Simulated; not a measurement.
# Sc8Cd24, r2SCAN: a self-consistent calculation at fixed positions

Program: an electronic-structure code (development build), plane waves with its own PAW datasets. The cell is a slab in vacuum. It was generated, and needn't be a real material.

## Input

Lengths are in Å, energies in eV and positions fractional. Keys for the starting density, mixing and convergence are left out.

```yaml
crystal:
  lattice:
    - [6.280005, 0.0, 0.0]
    - [0.010625, 4.834149, 0.0]
    - [0.0, 0.0, 33.555884]
  atoms:
    - { symbol: Sc, position: [0.380945, 0.247022, 0.012733] }
    - { symbol: Sc, position: [0.856365, 0.231053, 0.174634] }
    - { symbol: Sc, position: [0.366331, 0.238486, 0.342081] }
    - { symbol: Sc, position: [0.836455, 0.243873, 0.494652] }
    - { symbol: Sc, position: [0.873208, 0.749114, 0.064614] }
    - { symbol: Sc, position: [0.351341, 0.761386, 0.228565] }
    - { symbol: Sc, position: [0.867148, 0.734069, 0.393398] }
    - { symbol: Sc, position: [0.377021, 0.75641, 0.552366] }
    - { symbol: Cd, position: [0.129961, 0.249833, 0.095767] }
    - { symbol: Cd, position: [0.616412, 0.233686, 0.256636] }
    - { symbol: Cd, position: [0.128217, 0.201871, 0.420876] }
    - { symbol: Cd, position: [0.596176, 0.263422, 0.579817] }
    - { symbol: Cd, position: [0.101264, 0.73211, 0.144182] }
    - { symbol: Cd, position: [0.628764, 0.720912, 0.316149] }
    - { symbol: Cd, position: [0.108143, 0.747323, 0.473736] }
    - { symbol: Cd, position: [0.612455, 0.725847, 0.644327] }
    - { symbol: Cd, position: [0.889626, 0.238044, 0.010408] }
    - { symbol: Cd, position: [0.380239, 0.212167, 0.172503] }
    - { symbol: Cd, position: [0.873861, 0.26189, 0.339768] }
    - { symbol: Cd, position: [0.373586, 0.241899, 0.500966] }
    - { symbol: Cd, position: [0.617474, 0.714039, 0.148638] }
    - { symbol: Cd, position: [0.132801, 0.774218, 0.310184] }
    - { symbol: Cd, position: [0.601713, 0.738811, 0.474644] }
    - { symbol: Cd, position: [0.098002, 0.789364, 0.640084] }
    - { symbol: Cd, position: [0.645302, 0.25773, 0.095875] }
    - { symbol: Cd, position: [0.101775, 0.218241, 0.260396] }
    - { symbol: Cd, position: [0.615057, 0.251327, 0.42422] }
    - { symbol: Cd, position: [0.094523, 0.252668, 0.581437] }
    - { symbol: Cd, position: [0.368655, 0.809103, 0.07065] }
    - { symbol: Cd, position: [0.863716, 0.743099, 0.234035] }
    - { symbol: Cd, position: [0.349572, 0.713201, 0.389906] }
    - { symbol: Cd, position: [0.853842, 0.735653, 0.557811] }
kpoints:
  mp_grid: { grid: [3, 4, 1], shift: [0.5, 0.0, 0.0] }
magnetization:
  spin_polarized: false
scf:
  occupations: { method: fermi_dirac }
  lower_state_search: "off"
hamiltonian:
  pseudopotentials: { kind: paw }
  xc: r2scan
basis:
  ecutwfc: 500
```

## Result

- Free energy: -215562.7359 eV per cell, -6736.3355 eV per atom (its zero depends on the PAW datasets)
- Energy extrapolated to zero smearing: -215562.4062 eV per cell
- Valence electrons: 568
- k-points at the start of the run: 7
- Spin: not polarised

Electrons near each atom are the smooth valence density's integral over a sphere (radii in Å: Sc 1.40, Cd 1.40). The spheres may overlap, only waves up to 11 Å⁻¹ are summed, and the values aren't ionic charges.

| Atom | Electrons |
|---|---|
| Sc 1 | 9.24 |
| Sc 2 | 9.43 |
| Sc 3 | 9.46 |
| Sc 4 | 9.48 |
| Sc 5 | 9.36 |
| Sc 6 | 9.40 |
| Sc 7 | 9.43 |
| Sc 8 | 9.44 |
| Cd 9 | 18.88 |
| Cd 10 | 18.81 |
| Cd 11 | 18.88 |
| Cd 12 | 18.80 |
| Cd 13 | 18.85 |
| Cd 14 | 18.84 |
| Cd 15 | 18.84 |
| Cd 16 | 18.60 |
| Cd 17 | 18.73 |
| Cd 18 | 18.85 |
| Cd 19 | 18.86 |
| Cd 20 | 18.90 |
| Cd 21 | 18.87 |
| Cd 22 | 18.88 |
| Cd 23 | 18.91 |
| Cd 24 | 18.62 |
| Cd 25 | 18.88 |
| Cd 26 | 18.86 |
| Cd 27 | 18.90 |
| Cd 28 | 18.75 |
| Cd 29 | 18.85 |
| Cd 30 | 18.83 |
| Cd 31 | 18.89 |
| Cd 32 | 18.82 |

Long-wave Fourier components of the smooth valence density, as its integral over the cell times exp(-iG·r), in electrons:

| h k l | d, Å | Re | Im |
|---|---|---|---|
| 0 0 1 | 33.556 | -119 | -214 |
| 0 0 2 | 16.778 | 58.7 | -90.2 |
| 0 0 3 | 11.185 | -12.0 | -8.68 |
| 0 0 4 | 8.389 | -31.2 | -47.0 |
| 0 0 5 | 6.711 | -1.79 | -28.9 |
| 1 0 0 | 6.280 | 1.82 | 4.38 |
| 1 0 1 | 6.173 | 2.64 | -0.09 |
| 1 0 -1 | 6.173 | 8.67 | -0.25 |
| 1 0 2 | 5.881 | -4.74 | -3.73 |
| 1 0 -2 | 5.881 | -11.7 | -10.8 |
| 0 0 6 | 5.593 | -12.2 | 37.8 |
| 1 0 3 | 5.476 | -0.28 | 28.7 |
| 1 0 -3 | 5.476 | 48.3 | -7.74 |
| 1 0 4 | 5.027 | 15.4 | -1.64 |

This state isn't known to be the ground state.
